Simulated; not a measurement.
# ErPt, PBE: a self-consistent calculation at fixed positions

Program: an electronic-structure code (development build), plane waves with its own PAW datasets. The cell is a known structure type with other elements put in, then strained and with its atoms displaced. It was generated, and needn't be a real material.

## Input

Lengths are in Å, energies in eV and positions fractional. Keys for the starting density, mixing and convergence are left out.

```yaml
crystal:
  lattice:
    - [3.343317, -0.040292, -0.06821]
    - [-0.040292, 3.369907, 0.058442]
    - [-0.06821, 0.058442, 3.293659]
  atoms:
    - { symbol: Er, position: [0.576741, 0.387728, 0.497482] }
    - { symbol: Pt, position: [0.116771, 0.957646, 0.003323] }
kpoints:
  mp_grid: { grid: [5, 5, 6], shift: [0.5, 0.0, 0.5] }
magnetization:
  spin_polarized: false
scf:
  occupations: { method: methfessel_paxton, width: 0.0621 }
  lower_state_search: "off"
hamiltonian:
  pseudopotentials: { kind: paw }
  xc: pbe
basis:
  ecutwfc: 420
```

## Result

- Free energy: -24610.3723 eV per cell, -12305.1861 eV per atom (its zero depends on the PAW datasets)
- Energy extrapolated to zero smearing: -24610.3729 eV per cell
- Valence electrons: 40
- k-points at the start of the run: 75
- Spin: not polarised

Electrons near each atom are the smooth valence density's integral over a sphere (radii in Å: Er 1.40, Pt 1.40). The spheres may overlap, only waves up to 11 Å⁻¹ are summed, and the values aren't ionic charges.

| Atom | Electrons |
|---|---|
| Er 1 | 20.33 |
| Pt 2 | 17.15 |

Long-wave Fourier components of the smooth valence density, as its integral over the cell times exp(-iG·r), in electrons:

| h k l | d, Å | Re | Im |
|---|---|---|---|
| 0 1 0 | 3.368 | -0.27 | -7.00 |
| 1 0 0 | 3.341 | -4.93 | -0.80 |
| 0 0 1 | 3.290 | -3.60 | -0.49 |
| 1 -1 0 | 2.399 | 9.16 | -18.5 |
| 0 1 1 | 2.395 | 17.4 | 10.1 |
| 1 0 -1 | 2.393 | 17.1 | -11.4 |
| 1 1 0 | 2.345 | 19.0 | -1.04 |
| 0 1 -1 | 2.314 | 16.9 | 9.83 |
| 1 0 1 | 2.298 | 16.3 | -10.8 |
| 1 -1 -1 | 1.990 | -0.18 | 4.33 |
| 1 1 -1 | 1.914 | -4.28 | -4.51 |
| 1 1 1 | 1.905 | -4.32 | -4.99 |
| 1 -1 1 | 1.891 | -0.76 | 3.99 |
| 0 2 0 | 1.684 | 5.17 | 10.2 |

This state isn't known to be the ground state.
